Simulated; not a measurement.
# MgPbLi2, PBE: a self-consistent calculation at fixed positions

Program: an electronic-structure code (development build), plane waves with its own PAW datasets. The cell matches entry 1522014 of the Crystallography Open Database, at 1.008 times its volume per atom.

## Input

Lengths are in Å, energies in eV and positions fractional. Keys for the starting density, mixing and convergence are left out.

```yaml
crystal:
  lattice:
    - [0.0, 3.399806, 3.399806]
    - [3.399806, 0.0, 3.399806]
    - [3.399806, 3.399806, 0.0]
  atoms:
    - { symbol: Mg, position: [0.0, 0.0, 0.0] }
    - { symbol: Pb, position: [0.5, 0.5, 0.5] }
    - { symbol: Li, position: [0.25, 0.25, 0.25] }
    - { symbol: Li, position: [0.75, 0.75, 0.75] }
kpoints:
  mp_grid: { grid: [5, 5, 5], shift: [0.0, 0.0, 0.0] }
magnetization:
  spin_polarized: false
scf:
  occupations: { method: fermi_dirac }
  lower_state_search: "off"
hamiltonian:
  pseudopotentials: { kind: paw }
  xc: pbe
basis:
  ecutwfc: 420
```

## Result

- Free energy: -14240.6178 eV per cell, -3560.1544 eV per atom (its zero depends on the PAW datasets)
- Energy extrapolated to zero smearing: -14240.5961 eV per cell
- Valence electrons: 30
- k-points at the start of the run: 10
- Spin: not polarised

Electrons near each atom are the smooth valence density's integral over a sphere (radii in Å: Mg 1.40, Pb 1.40, Li 1.40). The spheres may overlap, only waves up to 11 Å⁻¹ are summed, and the values aren't ionic charges.

| Atom | Electrons |
|---|---|
| Mg 1 | 8.81 |
| Pb 2 | 12.11 |
| Li 3 | 2.71 |
| Li 4 | 2.71 |

Long-wave Fourier components of the smooth valence density, as its integral over the cell times exp(-iG·r), in electrons:

| h k l | d, Å | Re | Im |
|---|---|---|---|
| 0 1 0 | 3.926 | -1.65 | 0.00 |
| 1 0 0 | 3.926 | -1.65 | 0.00 |
| 0 0 1 | 3.926 | -1.65 | 0.00 |
| 1 1 1 | 3.926 | -1.65 | 0.00 |
| 1 1 0 | 3.400 | 11.9 | 0.00 |
| 0 1 1 | 3.400 | 11.9 | 0.00 |
| 1 0 1 | 3.400 | 11.9 | 0.00 |
| 1 -1 0 | 2.404 | 15.2 | 0.00 |
| 1 2 1 | 2.404 | 15.2 | 0.00 |
| 2 1 1 | 2.404 | 15.2 | 0.00 |
| 0 1 -1 | 2.404 | 15.2 | 0.00 |
| 1 0 -1 | 2.404 | 15.2 | 0.00 |
| 1 1 2 | 2.404 | 15.2 | 0.00 |
| 0 2 1 | 2.050 | 1.46 | 0.00 |

This state isn't known to be the ground state.
